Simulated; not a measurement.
# Sr4Sn2S8, r2SCAN: a self-consistent calculation at fixed positions

Program: an electronic-structure code (development build), plane waves with its own PAW datasets. The cell is a slab in vacuum. It was generated, and needn't be a real material.

## Input

Lengths are in Å, energies in eV and positions fractional. Keys for the starting density, mixing and convergence are left out.

```yaml
crystal:
  lattice:
    - [6.386358, 0.0, 0.0]
    - [-2.216329, -6.040274, 0.0]
    - [0.0, 0.0, 21.234806]
  atoms:
    - { symbol: Sr, position: [0.242632, 0.229888, 0.160432] }
    - { symbol: Sr, position: [0.208492, 0.204342, 0.406794] }
    - { symbol: Sr, position: [0.872863, 0.464401, 0.047937] }
    - { symbol: Sr, position: [0.464466, 0.846948, 0.277128] }
    - { symbol: Sn, position: [0.441244, 0.909893, 0.057127] }
    - { symbol: Sn, position: [0.898794, 0.455631, 0.280806] }
    - { symbol: S, position: [0.656799, 0.104714, 0.136801] }
    - { symbol: S, position: [0.105125, 0.643704, 0.194013] }
    - { symbol: S, position: [0.686815, 0.096541, 0.432865] }
    - { symbol: S, position: [0.123393, 0.667299, 0.377226] }
    - { symbol: S, position: [0.32012, 0.452545, 0.051274] }
    - { symbol: S, position: [0.51608, 0.400488, 0.29239] }
    - { symbol: S, position: [0.105279, 0.956023, 0.06363] }
    - { symbol: S, position: [0.927761, 0.116504, 0.288524] }
kpoints:
  mp_grid: { grid: [3, 3, 1], shift: [0.0, 0.0, 0.0] }
magnetization:
  spin_polarized: false
scf:
  occupations: { method: fermi_dirac, width: 0.0892 }
  lower_state_search: "off"
hamiltonian:
  pseudopotentials: { kind: paw }
  xc: r2scan
basis:
  ecutwfc: 500
```

## Result

- Free energy: -33560.0035 eV per cell, -2397.1431 eV per atom (its zero depends on the PAW datasets)
- Energy extrapolated to zero smearing: -33559.8627 eV per cell
- Valence electrons: 116
- k-points at the start of the run: 5
- Spin: not polarised

Electrons near each atom are the smooth valence density's integral over a sphere (radii in Å: Sr 1.40, Sn 1.40, S 1.32). The spheres may overlap, only waves up to 11 Å⁻¹ are summed, and the values aren't ionic charges.

| Atom | Electrons |
|---|---|
| Sr 1 | 8.09 |
| Sr 2 | 7.90 |
| Sr 3 | 7.96 |
| Sr 4 | 8.01 |
| Sn 5 | 12.43 |
| Sn 6 | 12.46 |
| S 7 | 5.44 |
| S 8 | 5.40 |
| S 9 | 5.00 |
| S 10 | 5.22 |
| S 11 | 5.28 |
| S 12 | 5.38 |
| S 13 | 5.47 |
| S 14 | 5.46 |

Long-wave Fourier components of the smooth valence density, as the integral over the cell of the density times exp(-iG·r), in electrons:

| h k l | d, Å | Re | Im |
|---|---|---|---|
| 0 0 1 | 21.235 | 19.3 | -76.9 |
| 0 0 2 | 10.617 | -6.38 | -6.98 |
| 0 0 3 | 7.078 | 20.3 | -19.9 |
| 0 1 0 | 6.040 | 1.03 | -11.3 |
| 1 0 0 | 5.995 | 2.71 | -11.4 |
| 0 1 1 | 5.810 | -6.43 | 9.38 |
| 0 1 -1 | 5.810 | 10.5 | 2.62 |
| 1 0 1 | 5.770 | -12.2 | -10.7 |
| 1 0 -1 | 5.770 | -1.07 | -1.21 |
| 0 0 4 | 5.309 | 5.17 | -26.0 |
| 1 -1 0 | 5.256 | -24.9 | 1.22 |
| 0 1 2 | 5.250 | 14.3 | -4.00 |
| 0 1 -2 | 5.250 | 9.49 | 7.85 |
| 1 0 2 | 5.221 | -12.9 | 0.57 |

This state isn't known to be the ground state.
